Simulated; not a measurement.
# KF3Co, a composed functional: a self-consistent calculation at fixed positions

Program: an electronic-structure code (development build), plane waves with its own PAW datasets. The cell is strained, with displaced atoms. It was generated, and needn't be a real material.

## Input

Lengths are in Å, energies in eV and positions fractional. Keys for the starting density, mixing and convergence are left out.

```yaml
crystal:
  lattice:
    - [4.067509, -0.02486, -0.010015]
    - [-0.02486, 4.146487, -0.006033]
    - [-0.010015, -0.006033, 4.043052]
  atoms:
    - { symbol: K, position: [0.008194, 0.975787, 0.034341] }
    - { symbol: F, position: [0.028958, 0.520027, 0.473277] }
    - { symbol: F, position: [0.49726, 0.985464, 0.461144] }
    - { symbol: F, position: [0.476024, 0.482498, 0.989325] }
    - { symbol: Co, position: [0.518972, 0.484575, 0.523533] }
kpoints:
  mp_grid: { grid: [5, 4, 5], shift: [0.5, 0.0, 0.5] }
magnetization:
  spin_polarized: false
scf:
  occupations: { method: fermi_dirac }
  lower_state_search: "off"
hamiltonian:
  pseudopotentials: { kind: paw }
  xc: { exchange: { rpw86: 0.43, b88: 0.57 }, correlation: lyp }
basis:
  ecutwfc: 420
```

## Result

- Free energy: -9133.4185 eV per cell, -1826.6837 eV per atom (its zero depends on the PAW datasets)
- Energy extrapolated to zero smearing: -9133.3650 eV per cell
- Valence electrons: 47
- k-points at the start of the run: 51
- Spin: not polarised

Electrons near each atom are the smooth valence density's integral over a sphere (radii in Å: K 1.40, F 0.96, Co 1.39). The spheres may overlap, only waves up to 11 Å⁻¹ are summed, and the values aren't ionic charges.

| Atom | Electrons |
|---|---|
| K 1 | 7.86 |
| F 2 | 6.70 |
| F 3 | 6.69 |
| F 4 | 6.71 |
| Co 5 | 16.58 |

Long-wave Fourier components of the smooth valence density, as its integral over the cell times exp(-iG·r), in electrons:

| h k l | d, Å | Re | Im |
|---|---|---|---|
| 0 1 0 | 4.146 | -13.9 | 0.27 |
| 1 0 0 | 4.067 | -13.9 | -0.82 |
| 0 0 1 | 4.043 | -13.6 | -1.40 |
| 1 -1 0 | 2.921 | 11.4 | -2.72 |
| 0 1 -1 | 2.899 | 10.9 | 3.78 |
| 0 1 1 | 2.890 | 12.1 | -3.45 |
| 1 1 0 | 2.886 | 11.8 | 2.66 |
| 1 0 -1 | 2.874 | 11.8 | 1.34 |
| 1 0 1 | 2.860 | 11.0 | -4.22 |
| 1 -1 -1 | 2.369 | 6.67 | -1.85 |
| 1 -1 1 | 2.366 | 7.26 | 4.17 |
| 1 1 -1 | 2.355 | 6.19 | -2.06 |
| 1 1 1 | 2.343 | 6.45 | 3.88 |
| 0 2 0 | 2.073 | 24.8 | 3.48 |

This state isn't known to be the ground state.
